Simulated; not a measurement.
# Rh6CaAs4, PBE: a self-consistent calculation at fixed positions

Program: an electronic-structure code (development build), plane waves with its own PAW datasets. The cell is a slab in vacuum. It was generated, and needn't be a real material.

## Input

Lengths are in Å, energies in eV and positions fractional. Keys for the starting density, mixing and convergence are left out.

```yaml
crystal:
  lattice:
    - [7.151436, 0.0, 0.0]
    - [3.56676, -7.29598, 0.0]
    - [0.0, 0.0, 12.664401]
  atoms:
    - { symbol: Rh, position: [0.452817, 0.674719, 0.12328] }
    - { symbol: Rh, position: [0.862287, 0.668523, 0.129742] }
    - { symbol: Rh, position: [0.50358, 0.968302, 0.031311] }
    - { symbol: Ca, position: [0.997029, 0.01575, 0.009047] }
    - { symbol: As, position: [0.714273, 0.014729, 0.187657] }
    - { symbol: As, position: [0.275034, 0.014258, 0.182755] }
    - { symbol: As, position: [0.790822, 0.426731, 0.041658] }
    - { symbol: As, position: [0.226814, 0.535908, 0.171567] }
    - { symbol: Rh, position: [0.155674, 0.301192, 0.092697] }
    - { symbol: Rh, position: [0.558094, 0.297396, 0.090558] }
    - { symbol: Rh, position: [0.054657, 0.86263, 0.238396] }
kpoints:
  mp_grid: { grid: [3, 3, 1], shift: [0.0, 0.5, 0.0] }
magnetization:
  spin_polarized: false
scf:
  occupations: { method: fermi_dirac, width: 0.0569 }
  lower_state_search: "off"
hamiltonian:
  pseudopotentials: { kind: paw }
  xc: pbe
basis:
  ecutwfc: 420
```

## Result

- Free energy: -59657.1357 eV per cell, -5423.3760 eV per atom (its zero depends on the PAW datasets)
- Energy extrapolated to zero smearing: -59657.0781 eV per cell
- Valence electrons: 172
- k-points at the start of the run: 5
- Spin: not polarised

Electrons near each atom are the smooth valence density's integral over a sphere (radii in Å: Rh 1.40, Ca 1.40, As 1.40). The spheres may overlap, only waves up to 11 Å⁻¹ are summed, and the values aren't ionic charges.

| Atom | Electrons |
|---|---|
| Rh 1 | 16.16 |
| Rh 2 | 16.18 |
| Rh 3 | 16.05 |
| Ca 4 | 8.39 |
| As 5 | 14.23 |
| As 6 | 14.19 |
| As 7 | 14.19 |
| As 8 | 14.34 |
| Rh 9 | 16.32 |
| Rh 10 | 16.26 |
| Rh 11 | 16.26 |

Long-wave Fourier components of the smooth valence density, as its integral over the cell times exp(-iG·r), in electrons:

| h k l | d, Å | Re | Im |
|---|---|---|---|
| 0 0 1 | 12.664 | 110 | -105 |
| 0 1 0 | 7.296 | 11.2 | 6.20 |
| 1 0 0 | 6.425 | -2.83 | -5.08 |
| 1 1 0 | 6.419 | -4.52 | 4.56 |
| 0 0 2 | 6.332 | 4.97 | -105 |
| 0 1 1 | 6.322 | 12.7 | -15.9 |
| 0 1 -1 | 6.322 | -15.8 | 0.10 |
| 1 0 1 | 5.730 | -23.3 | 0.87 |
| 1 0 -1 | 5.730 | 0.07 | 8.38 |
| 1 1 1 | 5.725 | 2.96 | -9.61 |
| 1 1 -1 | 5.725 | -25.2 | -6.98 |
| 0 1 2 | 4.782 | -11.3 | -14.0 |
| 0 1 -2 | 4.782 | -12.9 | -35.6 |
| 1 0 2 | 4.510 | -21.3 | 29.6 |

This state isn't known to be the ground state.
